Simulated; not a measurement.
# LuCl6K2, r2SCAN: a self-consistent calculation at fixed positions

Program: an electronic-structure code (development build), plane waves with its own PAW datasets. The cell is a known structure type with other elements put in, then strained and with its atoms displaced. It was generated, and needn't be a real material.

## Input

Lengths are in Å, energies in eV and positions fractional. Keys for the starting density, mixing and convergence are left out.

```yaml
crystal:
  lattice:
    - [0.048521, 5.052226, 5.295303]
    - [5.111835, 0.002833, 5.340991]
    - [5.076015, 5.062094, 0.038653]
  atoms:
    - { symbol: Lu, position: [0.000341, 0.019904, 0.999055] }
    - { symbol: Cl, position: [0.758287, 0.229223, 0.238385] }
    - { symbol: Cl, position: [0.232617, 0.759621, 0.234476] }
    - { symbol: Cl, position: [0.227234, 0.780492, 0.7546] }
    - { symbol: Cl, position: [0.764621, 0.228471, 0.774851] }
    - { symbol: Cl, position: [0.261562, 0.225963, 0.758499] }
    - { symbol: Cl, position: [0.745252, 0.773618, 0.241521] }
    - { symbol: K, position: [0.237141, 0.266453, 0.24996] }
    - { symbol: K, position: [0.760145, 0.736946, 0.762225] }
kpoints:
  mp_grid: { grid: [3, 3, 3], shift: [0.5, 0.0, 0.0] }
magnetization:
  spin_polarized: false
scf:
  occupations: { method: methfessel_paxton, width: 0.1647 }
  lower_state_search: "off"
hamiltonian:
  pseudopotentials: { kind: paw }
  xc: r2scan
basis:
  ecutwfc: 500
```

## Result

- Free energy: -24347.1508 eV per cell, -2705.2390 eV per atom (its zero depends on the PAW datasets)
- Energy extrapolated to zero smearing: -24347.1453 eV per cell
- Valence electrons: 85
- k-points at the start of the run: 14
- Spin: not polarised

Electrons near each atom are the smooth valence density's integral over a sphere (radii in Å: Lu 1.40, Cl 1.28, K 1.40). The spheres may overlap, only waves up to 11 Å⁻¹ are summed, and the values aren't ionic charges.

| Atom | Electrons |
|---|---|
| Lu 1 | 23.34 |
| Cl 2 | 6.32 |
| Cl 3 | 6.26 |
| Cl 4 | 6.21 |
| Cl 5 | 6.27 |
| Cl 6 | 6.24 |
| Cl 7 | 6.17 |
| K 8 | 7.77 |
| K 9 | 7.77 |

Long-wave Fourier components of the smooth valence density, as its integral over the cell times exp(-iG·r), in electrons:

| h k l | d, Å | Re | Im |
|---|---|---|---|
| 1 1 1 | 5.967 | 25.1 | -2.61 |
| 0 1 0 | 5.962 | 25.4 | -2.75 |
| 0 0 1 | 5.909 | 25.4 | 0.07 |
| 1 0 0 | 5.893 | 24.8 | 0.03 |
| 1 1 0 | 5.298 | 18.6 | -1.78 |
| 0 1 1 | 5.069 | 18.7 | -1.66 |
| 1 0 1 | 5.056 | 18.9 | 1.23 |
| 1 2 1 | 3.693 | 21.7 | -4.69 |
| 0 1 -1 | 3.660 | 21.9 | -3.23 |
| 2 1 1 | 3.655 | 21.8 | -1.84 |
| 1 0 -1 | 3.633 | 21.8 | 0.72 |
| 1 1 2 | 3.584 | 21.9 | -3.67 |
| 1 -1 0 | 3.575 | 21.6 | 1.95 |
| 1 2 0 | 3.183 | 18.9 | -4.41 |

This state isn't known to be the ground state.
